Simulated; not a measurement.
# La2Co2AlC, PBE: a self-consistent calculation at fixed positions

Program: an electronic-structure code (development build), plane waves with its own PAW datasets. The cell is strained, with displaced atoms. It was generated, and needn't be a real material.

## Input

Lengths are in Å, energies in eV and positions fractional. Keys for the starting density, mixing and convergence are left out.

```yaml
crystal:
  lattice:
    - [-2.149199, 3.207634, 4.703389]
    - [4.29558, -0.001058, -0.000585]
    - [2.147652, 3.125358, -4.648749]
  atoms:
    - { symbol: La, position: [0.199429, 0.674295, 0.813538] }
    - { symbol: La, position: [0.802709, 0.304519, 0.188844] }
    - { symbol: Co, position: [0.292962, 0.991743, 0.297329] }
    - { symbol: Co, position: [0.683486, 0.985179, 0.698885] }
    - { symbol: Al, position: [0.504669, 0.496821, 0.5012] }
    - { symbol: C, position: [0.015167, 0.987922, 0.03178] }
kpoints:
  mp_grid: { grid: [4, 5, 4], shift: [0.5, 0.5, 0.0] }
magnetization:
  spin_polarized: false
scf:
  occupations: { method: methfessel_paxton, width: 0.021 }
  lower_state_search: "off"
hamiltonian:
  pseudopotentials: { kind: paw }
  xc: pbe
basis:
  ecutwfc: 420
```

## Result

- Free energy: -23542.2822 eV per cell, -3923.7137 eV per atom (its zero depends on the PAW datasets)
- Energy extrapolated to zero smearing: -23542.2822 eV per cell
- Valence electrons: 63
- k-points at the start of the run: 40
- Spin: not polarised

Electrons near each atom are the smooth valence density's integral over a sphere (radii in Å: La 1.40, Co 1.39, Al 1.40, C 1.06). The spheres may overlap, only waves up to 11 Å⁻¹ are summed, and the values aren't ionic charges.

| Atom | Electrons |
|---|---|
| La 1 | 8.15 |
| La 2 | 8.16 |
| Co 3 | 17.17 |
| Co 4 | 16.70 |
| Al 5 | 2.19 |
| C 6 | 3.77 |

Long-wave Fourier components of the smooth valence density, as its integral over the cell times exp(-iG·r), in electrons:

| h k l | d, Å | Re | Im |
|---|---|---|---|
| 1 0 0 | 5.286 | -3.93 | -1.05 |
| 0 0 1 | 5.202 | -2.05 | -0.81 |
| 1 0 -1 | 4.675 | 24.3 | 2.17 |
| 1 -1 -1 | 3.904 | 26.6 | 0.07 |
| 0 1 0 | 3.903 | 25.4 | 1.95 |
| 1 -1 0 | 3.556 | -15.3 | 0.21 |
| 0 1 1 | 3.554 | -15.5 | -1.70 |
| 1 0 1 | 3.166 | -8.77 | -2.69 |
| 2 -1 -1 | 2.844 | -0.12 | -1.14 |
| 1 1 0 | 2.842 | -0.66 | -1.00 |
| 0 1 -1 | 2.817 | 0.52 | 0.54 |
| 1 -1 -2 | 2.817 | 0.89 | 0.32 |
| 2 0 -1 | 2.816 | -13.2 | -1.16 |
| 1 0 -2 | 2.777 | -11.0 | 0.25 |

This state isn't known to be the ground state.
